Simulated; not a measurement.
# Ca2In4P4, PBE: a self-consistent calculation at fixed positions

Program: an electronic-structure code (development build), plane waves with its own PAW datasets. The cell is strained, with displaced atoms. It was generated, and needn't be a real material.

## Input

Lengths are in Å, energies in eV and positions fractional. Keys for the starting density, mixing and convergence are left out.

```yaml
crystal:
  lattice:
    - [1.995719, 3.459562, 0.001793]
    - [-1.995383, 3.459368, -0.001404]
    - [0.01384, 0.000971, 17.286939]
  atoms:
    - { symbol: Ca, position: [0.908432, 0.034708, 0.514893] }
    - { symbol: Ca, position: [0.997046, 0.002918, 0.99024] }
    - { symbol: In, position: [0.663525, 0.690325, 0.327319] }
    - { symbol: In, position: [0.372824, 0.249856, 0.817318] }
    - { symbol: In, position: [0.694619, 0.682838, 0.161249] }
    - { symbol: In, position: [0.252373, 0.371653, 0.669113] }
    - { symbol: P, position: [0.371674, 0.249174, 0.393627] }
    - { symbol: P, position: [0.712892, 0.61978, 0.899863] }
    - { symbol: P, position: [0.315605, 0.324749, 0.10149] }
    - { symbol: P, position: [0.674697, 0.700647, 0.606142] }
kpoints:
  mp_grid: { grid: [5, 5, 1], shift: [0.5, 0.5, 0.0] }
magnetization:
  spin_polarized: false
scf:
  occupations: { method: fermi_dirac }
  lower_state_search: "off"
hamiltonian:
  pseudopotentials: { kind: paw }
  xc: pbe
basis:
  ecutwfc: 420
```

## Result

- Free energy: -29051.5575 eV per cell, -2905.1557 eV per atom (its zero depends on the PAW datasets)
- Energy extrapolated to zero smearing: -29051.5434 eV per cell
- Valence electrons: 92
- k-points at the start of the run: 13
- Spin: not polarised

Electrons near each atom are the smooth valence density's integral over a sphere (radii in Å: Ca 1.40, In 1.40, P 1.39). The spheres may overlap, only waves up to 11 Å⁻¹ are summed, and the values aren't ionic charges.

| Atom | Electrons |
|---|---|
| Ca 1 | 8.56 |
| Ca 2 | 8.53 |
| In 3 | 11.61 |
| In 4 | 11.49 |
| In 5 | 11.61 |
| In 6 | 11.71 |
| P 7 | 4.66 |
| P 8 | 4.55 |
| P 9 | 4.68 |
| P 10 | 4.80 |

Long-wave Fourier components of the smooth valence density, as the integral over the cell of the density times exp(-iG·r), in electrons:

| h k l | d, Å | Re | Im |
|---|---|---|---|
| 0 0 1 | 17.287 | 0.06 | 2.10 |
| 0 0 2 | 8.643 | -3.58 | -2.61 |
| 0 0 3 | 5.762 | 1.39 | 0.16 |
| 0 0 4 | 4.322 | -11.9 | -3.06 |
| 1 1 0 | 3.459 | -17.5 | 1.14 |
| 0 0 5 | 3.457 | 0.19 | 7.77 |
| 1 0 0 | 3.457 | -6.17 | 4.80 |
| 0 1 0 | 3.457 | -3.71 | -1.15 |
| 1 1 1 | 3.392 | -16.6 | -2.71 |
| 1 1 -1 | 3.392 | 17.8 | -2.82 |
| 1 0 1 | 3.391 | 20.5 | 1.16 |
| 0 1 -1 | 3.391 | -20.4 | 0.17 |
| 1 0 -1 | 3.389 | -20.3 | -3.38 |
| 0 1 1 | 3.389 | 22.1 | 1.53 |

This state isn't known to be the ground state.
